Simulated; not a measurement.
# MoZrF6, r2SCAN with spin-orbit coupling: a self-consistent calculation at fixed positions

Program: an electronic-structure code (development build), plane waves with its own PAW datasets. The cell is a known structure type with other elements put in, at an estimated volume. It was generated, and needn't be a real material.

## Input

Lengths are in Å, energies in eV and positions fractional. Keys for the starting density, mixing and convergence are left out.

```yaml
crystal:
  lattice:
    - [0.0, 4.061129, 4.061129]
    - [4.061129, 0.0, 4.061129]
    - [4.061129, 4.061129, 0.0]
  atoms:
    - { symbol: Mo, position: [0.0, 0.0, 0.0], spin: 2, spin_axis: [0.70711, 0.70711, 0.0] }
    - { symbol: Zr, position: [0.5, 0.5, 0.5] }
    - { symbol: F, position: [0.748, 0.252, 0.252] }
    - { symbol: F, position: [0.252, 0.748, 0.252] }
    - { symbol: F, position: [0.252, 0.748, 0.748] }
    - { symbol: F, position: [0.748, 0.252, 0.748] }
    - { symbol: F, position: [0.252, 0.252, 0.748] }
    - { symbol: F, position: [0.748, 0.748, 0.252] }
kpoints:
  mp_grid: { grid: [4, 4, 4], shift: [0.0, 0.0, 0.0] }
magnetization:
  noncollinear: true
  spin_orbit: true
scf:
  occupations: { method: cold, width: 0.0508 }
hamiltonian:
  pseudopotentials: { kind: paw_fr }
  xc: r2scan
basis:
  ecutwfc: 500
```

## Result

- Free energy: -14017.4297 eV per cell, -1752.1787 eV per atom (its zero depends on the PAW datasets)
- Energy extrapolated to zero smearing: -14017.4290 eV per cell
- Valence electrons: 68
- k-points at the start of the run: 18
- Spin: spinor wavefunctions
- Total spin moment of the cell: about (1.4, 1.4, 0.0) μB

Electrons near each atom are the smooth valence density's integral over a sphere (radii in Å: Mo 1.40, Zr 1.40, F 0.96). The spheres may overlap, only waves up to 11 Å⁻¹ are summed, and the values aren't ionic charges. The spin moments are the program's own, under a smooth weight round each atom that overlaps its neighbours', so an atom can show some of a neighbour's spin and they needn't add up to the total.

| Atom | Electrons | Spin moment (x, y, z), μB |
|---|---|---|
| Mo 1 | 12.83 | 1.18, 1.18, 0.00 |
| Zr 2 | 10.55 | -0.18, -0.18, 0.00 |
| F 3 | 6.81 | 0.08, 0.08, 0.00 |
| F 4 | 6.81 | 0.08, 0.08, 0.00 |
| F 5 | 6.81 | 0.08, 0.08, 0.00 |
| F 6 | 6.81 | 0.08, 0.08, 0.00 |
| F 7 | 6.81 | 0.08, 0.08, 0.00 |
| F 8 | 6.81 | 0.08, 0.08, 0.00 |

Long-wave Fourier components of the smooth valence density, as its integral over the cell times exp(-iG·r), in electrons:

| h k l | d, Å | Re | Im |
|---|---|---|---|
| 0 0 1 | 4.689 | 1.65 | 0.00 |
| 0 1 0 | 4.689 | 1.65 | 0.00 |
| 1 0 0 | 4.689 | 1.65 | 0.00 |
| 1 1 1 | 4.689 | 1.65 | 0.00 |
| 0 1 1 | 4.061 | 29.7 | 0.00 |
| 1 0 1 | 4.061 | 29.7 | 0.00 |
| 1 1 0 | 4.061 | 29.7 | 0.00 |
| 0 1 -1 | 2.872 | 2.21 | 0.00 |
| 1 0 -1 | 2.872 | 2.21 | 0.00 |
| 1 1 2 | 2.872 | 2.20 | 0.00 |
| 1 -1 0 | 2.872 | 2.20 | 0.00 |
| 1 2 1 | 2.872 | 2.21 | 0.00 |
| 2 1 1 | 2.872 | 2.21 | 0.00 |
| 0 1 2 | 2.449 | 1.69 | 0.00 |

This state isn't known to be the ground state.
